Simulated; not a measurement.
# Ho2Cd2Sn2, PBE: a self-consistent calculation at fixed positions

Program: an electronic-structure code (development build), plane waves with its own PAW datasets. The cell is a known structure type with other elements put in, then strained and with its atoms displaced. It was generated, and needn't be a real material.

## Input

Lengths are in Å, energies in eV and positions fractional. Keys for the starting density, mixing and convergence are left out.

```yaml
crystal:
  lattice:
    - [2.407804, 4.242356, -0.083473]
    - [-2.295378, 4.177447, -0.05388]
    - [-0.046346, -0.124196, 7.515178]
  atoms:
    - { symbol: Ho, position: [0.945078, 0.015018, 0.011841] }
    - { symbol: Ho, position: [0.020277, 0.016099, 0.491365] }
    - { symbol: Cd, position: [0.339124, 0.342448, 0.695311] }
    - { symbol: Cd, position: [0.629793, 0.703765, 0.179389] }
    - { symbol: Sn, position: [0.328464, 0.350761, 0.307932] }
    - { symbol: Sn, position: [0.646373, 0.652356, 0.754687] }
kpoints:
  mp_grid: { grid: [4, 5, 3], shift: [0.5, 0.5, 0.0] }
magnetization:
  spin_polarized: false
scf:
  occupations: { method: fermi_dirac }
  lower_state_search: "off"
hamiltonian:
  pseudopotentials: { kind: paw }
  xc: pbe
basis:
  ecutwfc: 420
```

## Result

- Free energy: -51193.8814 eV per cell, -8532.3136 eV per atom (its zero depends on the PAW datasets)
- Energy extrapolated to zero smearing: -51193.1800 eV per cell
- Valence electrons: 110
- k-points at the start of the run: 30
- Spin: not polarised

Electrons near each atom are the smooth valence density's integral over a sphere (radii in Å: Ho 1.40, Cd 1.40, Sn 1.40). The spheres may overlap, only waves up to 11 Å⁻¹ are summed, and the values aren't ionic charges.

| Atom | Electrons |
|---|---|
| Ho 1 | 18.96 |
| Ho 2 | 19.02 |
| Cd 3 | 18.94 |
| Cd 4 | 18.88 |
| Sn 5 | 12.41 |
| Sn 6 | 12.39 |

Long-wave Fourier components of the smooth valence density, as its integral over the cell times exp(-iG·r), in electrons:

| h k l | d, Å | Re | Im |
|---|---|---|---|
| 0 0 1 | 7.512 | -2.45 | -0.96 |
| 1 1 0 | 4.207 | 9.35 | 0.50 |
| 1 0 0 | 4.152 | 0.82 | 0.65 |
| 0 1 0 | 4.058 | 6.88 | -1.08 |
| 0 0 2 | 3.756 | -7.67 | -15.2 |
| 1 1 -1 | 3.723 | 7.63 | -6.36 |
| 1 0 -1 | 3.675 | -7.97 | 21.1 |
| 1 1 1 | 3.621 | -7.37 | -6.36 |
| 1 0 1 | 3.594 | 5.71 | 17.6 |
| 0 1 -1 | 3.579 | -7.05 | 19.4 |
| 0 1 1 | 3.562 | 12.5 | 7.37 |
| 1 1 -2 | 2.848 | 43.0 | -5.20 |
| 1 0 -2 | 2.823 | 37.9 | -3.88 |
| 0 1 -2 | 2.764 | 34.3 | -7.02 |

This state isn't known to be the ground state.
